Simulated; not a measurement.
# CoV2O6, PBE: a self-consistent calculation at fixed positions

Program: an electronic-structure code (development build), plane waves with its own PAW datasets. The cell is a slab in vacuum. It was generated, and needn't be a real material.

## Input

Lengths are in Å, energies in eV and positions fractional. Keys for the starting density, mixing and convergence are left out.

```yaml
crystal:
  lattice:
    - [3.500299, 0.0, 0.0]
    - [0.020267, -6.633925, 0.0]
    - [0.0, 0.0, 20.41216147]
  atoms:
    - { symbol: Co, position: [0.748273, 0.119763, 0.50003836] }
    - { symbol: V, position: [0.758063, 0.677927, 0.41641842] }
    - { symbol: V, position: [0.773792, 0.563958, 0.58358158] }
    - { symbol: O, position: [0.2711, 0.099012, 0.56281802] }
    - { symbol: O, position: [0.257631, 0.15659, 0.43725323] }
    - { symbol: O, position: [0.772529, 0.838582, 0.48629321] }
    - { symbol: O, position: [0.751686, 0.42458, 0.51648225] }
    - { symbol: O, position: [0.277096, 0.666149, 0.58301955] }
    - { symbol: O, position: [0.261888, 0.589436, 0.4191275] }
kpoints:
  mp_grid: { grid: [5, 3, 1], shift: [0.5, 0.0, 0.0] }
magnetization:
  spin_polarized: false
scf:
  occupations: { method: fermi_dirac, width: 0.0955 }
  lower_state_search: "off"
hamiltonian:
  pseudopotentials: { kind: paw }
  xc: pbe
efield:
  axis: 3
  dipole_correction: true
  amplitude: 0.104
basis:
  ecutwfc: 420
```

## Result

- Free energy: -14348.0529 eV per cell, -1594.2281 eV per atom (its zero depends on the PAW datasets)
- Energy extrapolated to zero smearing: -14347.8474 eV per cell
- Valence electrons: 79
- k-points at the start of the run: 8
- Spin: not polarised

Electrons near each atom are the smooth valence density's integral over a sphere (radii in Å: Co 1.39, V 1.40, O 0.95). The spheres may overlap, only waves up to 11 Å⁻¹ are summed, and the values aren't ionic charges.

| Atom | Electrons |
|---|---|
| Co 1 | 16.51 |
| V 2 | 12.89 |
| V 3 | 13.19 |
| O 4 | 5.33 |
| O 5 | 5.33 |
| O 6 | 5.59 |
| O 7 | 5.66 |
| O 8 | 5.63 |
| O 9 | 5.65 |

Long-wave Fourier components of the smooth valence density, as its integral over the cell times exp(-iG·r), in electrons:

| h k l | d, Å | Re | Im |
|---|---|---|---|
| 0 0 1 | 20.412 | -72.4 | 0.16 |
| 0 0 2 | 10.206 | 54.7 | -0.27 |
| 0 0 3 | 6.804 | -31.3 | 0.29 |
| 0 1 0 | 6.634 | -5.80 | 6.00 |
| 0 1 1 | 6.309 | 5.28 | -5.53 |
| 0 1 -1 | 6.309 | 1.38 | -1.67 |
| 0 1 2 | 5.562 | -0.24 | 0.68 |
| 0 1 -2 | 5.562 | 6.58 | -6.05 |
| 0 0 4 | 5.103 | 9.12 | -0.22 |
| 0 1 3 | 4.750 | -7.18 | 6.49 |
| 0 1 -3 | 4.750 | -15.4 | 14.5 |
| 0 0 5 | 4.082 | 6.61 | 0.11 |
| 0 1 4 | 4.045 | 14.2 | -13.2 |
| 0 1 -4 | 4.045 | 22.3 | -21.0 |

This state isn't known to be the ground state.
